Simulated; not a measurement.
# CrRb2F6Cl, LDA +U: a self-consistent calculation at fixed positions

Program: an electronic-structure code (development build), plane waves with its own PAW datasets. The cell is a crystal's, with a point defect. It was generated, and needn't be a real material.

## Input

Lengths are in Å, energies in eV and positions fractional. Keys for the starting density, mixing and convergence are left out.

```yaml
crystal:
  lattice:
    - [0.041439, 4.541232, 4.543037]
    - [4.645079, 0.000953, 4.583524]
    - [4.595782, 4.532422, 0.05025]
  atoms:
    - { symbol: Cr, position: [0.012505, 0.017439, 0.983662] }
    - { symbol: Rb, position: [0.23054, 0.244632, 0.246115] }
    - { symbol: Rb, position: [0.745237, 0.756517, 0.752505] }
    - { symbol: F, position: [0.835256, 0.197594, 0.183065] }
    - { symbol: F, position: [0.215332, 0.781711, 0.233831] }
    - { symbol: F, position: [0.194676, 0.761205, 0.809166] }
    - { symbol: F, position: [0.812803, 0.167153, 0.792002] }
    - { symbol: F, position: [0.179541, 0.197377, 0.82171] }
    - { symbol: F, position: [0.772549, 0.783683, 0.218305] }
    - { symbol: Cl, position: [0.457447, 0.446962, 0.501724] }
kpoints:
  mp_grid: { grid: [4, 4, 4], shift: [0.0, 0.5, 0.5] }
magnetization:
  spin_polarized: true
scf:
  occupations: { method: cold, width: 0.1797 }
hamiltonian:
  pseudopotentials: { kind: paw }
  xc: lda
  hubbard:
    projectors: all-electron-ortho-atomic
    sites: [{ species: Cr, l: d, u: 7.25, j: 0.47 }]
    double_counting: amf
basis:
  ecutwfc: 420
```

## Result

- Free energy: -15477.1414 eV per cell, -1547.7141 eV per atom (its zero depends on the PAW datasets)
- Energy extrapolated to zero smearing: -15477.1448 eV per cell
- Valence electrons: 81
- k-points at the start of the run: 32
- Spin: collinear
- Total spin moment of the cell: about -1.0 μB

Electrons near each atom are the smooth valence density's integral over a sphere (radii in Å: Cr 1.40, Rb 1.40, F 0.96, Cl 1.28). The spheres may overlap, only waves up to 11 Å⁻¹ are summed, and the values aren't ionic charges. The spin moments are the program's own, from other spheres that don't overlap.

| Atom | Electrons | Spin moment, μB |
|---|---|---|
| Cr 1 | 15.53 | 0.01 |
| Rb 2 | 7.41 | 0.00 |
| Rb 3 | 7.41 | 0.00 |
| F 4 | 6.72 | -0.04 |
| F 5 | 6.61 | -0.12 |
| F 6 | 6.62 | -0.02 |
| F 7 | 6.68 | -0.03 |
| F 8 | 6.85 | 0.02 |
| F 9 | 6.60 | -0.03 |
| Cl 10 | 5.91 | -0.60 |

Eigenvalues of the Hubbard occupation matrices (spin up; spin down):

- Cr 1 3d: 0.13 0.24 0.32 0.37 0.98; 0.14 0.24 0.32 0.37 0.98

Long-wave Fourier components of the smooth valence density, as its integral over the cell times exp(-iG·r), in electrons:

| h k l | d, Å | Re | Im |
|---|---|---|---|
| 1 1 1 | 5.298 | 12.4 | -3.57 |
| 0 1 0 | 5.297 | 17.4 | -1.55 |
| 1 0 0 | 5.235 | 20.0 | -2.54 |
| 0 0 1 | 5.221 | 17.8 | 0.50 |
| 0 1 1 | 4.599 | 18.5 | 0.10 |
| 1 1 0 | 4.537 | 17.6 | -0.85 |
| 1 0 1 | 4.536 | 18.3 | 1.92 |
| 1 2 1 | 3.263 | 11.3 | 0.08 |
| 1 -1 0 | 3.232 | 16.1 | 5.99 |
| 1 1 2 | 3.227 | 12.5 | 2.65 |
| 2 1 1 | 3.212 | 11.8 | 1.04 |
| 0 1 -1 | 3.205 | 14.3 | -3.57 |
| 1 0 -1 | 3.198 | 16.7 | -1.72 |
| 0 2 1 | 2.782 | 5.76 | -3.72 |

This state isn't known to be the ground state.
